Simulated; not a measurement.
# Ti4O6, PBEsol: a self-consistent calculation at fixed positions

Program: an electronic-structure code (development build), plane waves with its own PAW datasets. The cell is a known structure type with other elements put in, at an estimated volume. It was generated, and needn't be a real material.

## Input

Lengths are in Å, energies in eV and positions fractional. Keys for the starting density, mixing and convergence are left out.

```yaml
crystal:
  lattice:
    - [4.777259, 0.0, 0.0]
    - [-2.38863, 4.137229, 0.0]
    - [0.0, -2.758149, 4.40445]
  atoms:
    - { symbol: Ti, position: [0.3455, 0.691, 0.0365] }
    - { symbol: Ti, position: [0.1545, 0.309, 0.4635] }
    - { symbol: Ti, position: [0.6545, 0.309, 0.9635] }
    - { symbol: Ti, position: [0.8455, 0.691, 0.5365] }
    - { symbol: O, position: [0.5661, 0.5, 0.75] }
    - { symbol: O, position: [0.25, 0.8161, 0.75] }
    - { symbol: O, position: [0.9339, 0.1839, 0.75] }
    - { symbol: O, position: [0.4339, 0.5, 0.25] }
    - { symbol: O, position: [0.75, 0.1839, 0.25] }
    - { symbol: O, position: [0.0661, 0.8161, 0.25] }
kpoints:
  mp_grid: { grid: [5, 5, 4], shift: [0.0, 0.0, 0.0] }
magnetization:
  spin_polarized: false
scf:
  occupations: { method: fermi_dirac, width: 0.0386 }
  lower_state_search: "off"
hamiltonian:
  pseudopotentials: { kind: paw }
  xc: pbesol
basis:
  ecutwfc: 420
```

## Result

- Free energy: -13273.3285 eV per cell, -1327.3329 eV per atom (its zero depends on the PAW datasets)
- Energy extrapolated to zero smearing: -13273.3205 eV per cell
- Valence electrons: 84
- k-points at the start of the run: 33
- Spin: not polarised

Electrons near each atom are the smooth valence density's integral over a sphere (radii in Å: Ti 1.40, O 0.95). The spheres may overlap, only waves up to 11 Å⁻¹ are summed, and the values aren't ionic charges.

| Atom | Electrons |
|---|---|
| Ti 1 | 12.70 |
| Ti 2 | 12.70 |
| Ti 3 | 12.70 |
| Ti 4 | 12.70 |
| O 5 | 5.91 |
| O 6 | 5.91 |
| O 7 | 5.91 |
| O 8 | 5.91 |
| O 9 | 5.91 |
| O 10 | 5.91 |

Long-wave Fourier components of the smooth valence density, as its integral over the cell times exp(-iG·r), in electrons:

| h k l | d, Å | Re | Im |
|---|---|---|---|
| 0 1 0 | 3.506 | -13.7 | 0.00 |
| 1 0 -1 | 3.506 | -13.7 | 0.00 |
| 1 -1 1 | 3.506 | -13.7 | 0.00 |
| 0 1 -2 | 2.581 | -17.3 | 0.00 |
| 1 0 1 | 2.581 | -17.3 | 0.00 |
| 1 -1 -1 | 2.581 | -17.3 | 0.00 |
| 1 1 -1 | 2.389 | 12.9 | 0.00 |
| 1 -2 1 | 2.389 | 12.9 | 0.00 |
| 2 -1 0 | 2.389 | 12.9 | 0.00 |
| 0 0 2 | 2.202 | -1.18 | 0.00 |
| 1 1 0 | 2.100 | 16.8 | 0.00 |
| 1 -2 0 | 2.100 | -16.8 | 0.00 |
| 1 1 -2 | 2.100 | -16.8 | 0.00 |
| 1 -2 2 | 2.100 | 16.8 | 0.00 |

This state isn't known to be the ground state.
